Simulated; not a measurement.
# Na2S4Sb2, r2SCAN: a self-consistent calculation at fixed positions

Program: an electronic-structure code (development build), plane waves with its own PAW datasets. The cell is strained, with displaced atoms. It was generated, and needn't be a real material.

## Input

Lengths are in Å, energies in eV and positions fractional. Keys for the starting density, mixing and convergence are left out.

```yaml
crystal:
  lattice:
    - [6.000762, 0.075926, 0.04718]
    - [0.068555, 5.964889, 0.074821]
    - [-2.790735, -2.754175, 5.528584]
  atoms:
    - { symbol: Na, position: [0.380665, 0.631563, 0.756675] }
    - { symbol: Na, position: [0.628736, 0.356829, 0.260007] }
    - { symbol: S, position: [0.300202, 0.146081, 0.736486] }
    - { symbol: S, position: [0.675959, 0.856507, 0.244529] }
    - { symbol: Sb, position: [0.116248, 0.914599, 0.253542] }
    - { symbol: Sb, position: [0.900096, 0.090598, 0.746676] }
    - { symbol: S, position: [0.132171, 0.314494, 0.251887] }
    - { symbol: S, position: [0.854179, 0.690497, 0.761663] }
kpoints:
  mp_grid: { grid: [4, 4, 3], shift: [0.5, 0.5, 0.5] }
magnetization:
  spin_polarized: false
scf:
  occupations: { method: fermi_dirac, width: 0.0379 }
  lower_state_search: "off"
hamiltonian:
  pseudopotentials: { kind: paw }
  xc: r2scan
basis:
  ecutwfc: 500
```

## Result

- Free energy: -19604.9405 eV per cell, -2450.6176 eV per atom (its zero depends on the PAW datasets)
- Energy extrapolated to zero smearing: -19604.9405 eV per cell
- Valence electrons: 72
- k-points at the start of the run: 24
- Spin: not polarised

Electrons near each atom are the smooth valence density's integral over a sphere (radii in Å: Na 1.40, S 1.32, Sb 1.40). The spheres may overlap, only waves up to 11 Å⁻¹ are summed, and the values aren't ionic charges.

| Atom | Electrons |
|---|---|
| Na 1 | 8.24 |
| Na 2 | 8.21 |
| S 3 | 5.33 |
| S 4 | 5.26 |
| Sb 5 | 12.94 |
| Sb 6 | 12.95 |
| S 7 | 5.35 |
| S 8 | 5.33 |

Long-wave Fourier components of the smooth valence density, as the integral over the cell of the density times exp(-iG·r), in electrons:

| h k l | d, Å | Re | Im |
|---|---|---|---|
| 0 0 1 | 5.584 | -0.64 | -0.03 |
| 1 0 0 | 5.395 | 10.2 | -0.61 |
| 0 1 0 | 5.388 | 12.7 | -0.69 |
| 1 0 -1 | 5.172 | 2.53 | -0.51 |
| 0 1 -1 | 5.129 | -0.08 | 2.01 |
| 1 1 -1 | 4.269 | 1.14 | -0.09 |
| 1 -1 0 | 4.179 | 13.8 | 0.42 |
| 1 1 0 | 3.528 | 20.7 | -1.84 |
| 1 -1 -1 | 3.356 | 20.8 | -1.46 |
| 1 -1 1 | 3.336 | -21.0 | 3.11 |
| 1 1 -2 | 3.269 | -20.5 | 0.06 |
| 0 1 1 | 3.244 | -1.80 | 0.57 |
| 1 0 1 | 3.236 | -1.27 | 0.61 |
| 1 0 -2 | 3.093 | -5.61 | 0.95 |

This state isn't known to be the ground state.
